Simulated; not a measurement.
# LaI3, r2SCAN: a self-consistent calculation at fixed positions

Program: an electronic-structure code (development build), plane waves with its own PAW datasets. The system is an isolated atom, molecule or cluster in a periodic box.

## Input

Lengths are in Å, energies in eV and positions fractional. Keys for the starting density, mixing and convergence are left out.

```yaml
crystal:
  lattice:
    - [14.421946, 0.0, 0.0]
    - [0.0, 15.18863, 0.0]
    - [0.0, 0.0, 15.299437]
  atoms:
    - { symbol: La, position: [0.536944146, 0.534665808, 0.534907978] }
    - { symbol: I, position: [0.62510473, 0.355971491, 0.632352206] }
    - { symbol: I, position: [0.619797901, 0.609817936, 0.353393353] }
    - { symbol: I, position: [0.37489527, 0.644028509, 0.646606647] }
kpoints:
  mp_grid: { grid: [1, 1, 1], shift: [0.0, 0.0, 0.0] }
magnetization:
  spin_polarized: false
scf:
  occupations: { method: fermi_dirac }
  lower_state_search: "off"
hamiltonian:
  pseudopotentials: { kind: paw }
  xc: r2scan
basis:
  ecutwfc: 500
```

## Result

- Free energy: -28852.3872 eV per cell, -7213.0968 eV per atom (its zero depends on the PAW datasets)
- Energy extrapolated to zero smearing: -28852.3865 eV per cell
- Valence electrons: 62
- k-points at the start of the run: 1
- Spin: not polarised

Electrons near each atom are the smooth valence density's integral over a sphere (radii in Å: La 1.40, I 1.40). The spheres may overlap, only waves up to 11 Å⁻¹ are summed, and the values aren't ionic charges.

| Atom | Electrons |
|---|---|
| La 1 | 7.97 |
| I 2 | 15.05 |
| I 3 | 15.06 |
| I 4 | 15.05 |

Long-wave Fourier components of the smooth valence density, as its integral over the cell times exp(-iG·r), in electrons:

| h k l | d, Å | Re | Im |
|---|---|---|---|
| 0 0 1 | 15.299 | -41.2 | 14.6 |
| 0 1 0 | 15.189 | -43.3 | 12.8 |
| 1 0 0 | 14.422 | -45.5 | 13.7 |
| 0 1 1 | 10.779 | 36.7 | -15.0 |
| 0 1 -1 | 10.779 | 22.3 | 0.11 |
| 1 0 1 | 10.494 | 40.0 | -20.0 |
| 1 0 -1 | 10.494 | 21.7 | 0.59 |
| 1 1 0 | 10.458 | 43.1 | -20.3 |
| 1 -1 0 | 10.458 | 21.6 | -1.16 |
| 1 1 1 | 8.634 | -41.1 | 37.8 |
| 1 1 -1 | 8.634 | -17.7 | -11.2 |
| 1 -1 1 | 8.634 | -17.5 | -11.8 |
| 1 -1 -1 | 8.634 | -14.1 | 15.5 |
| 0 0 2 | 7.650 | -2.05 | -19.2 |

This state isn't known to be the ground state.
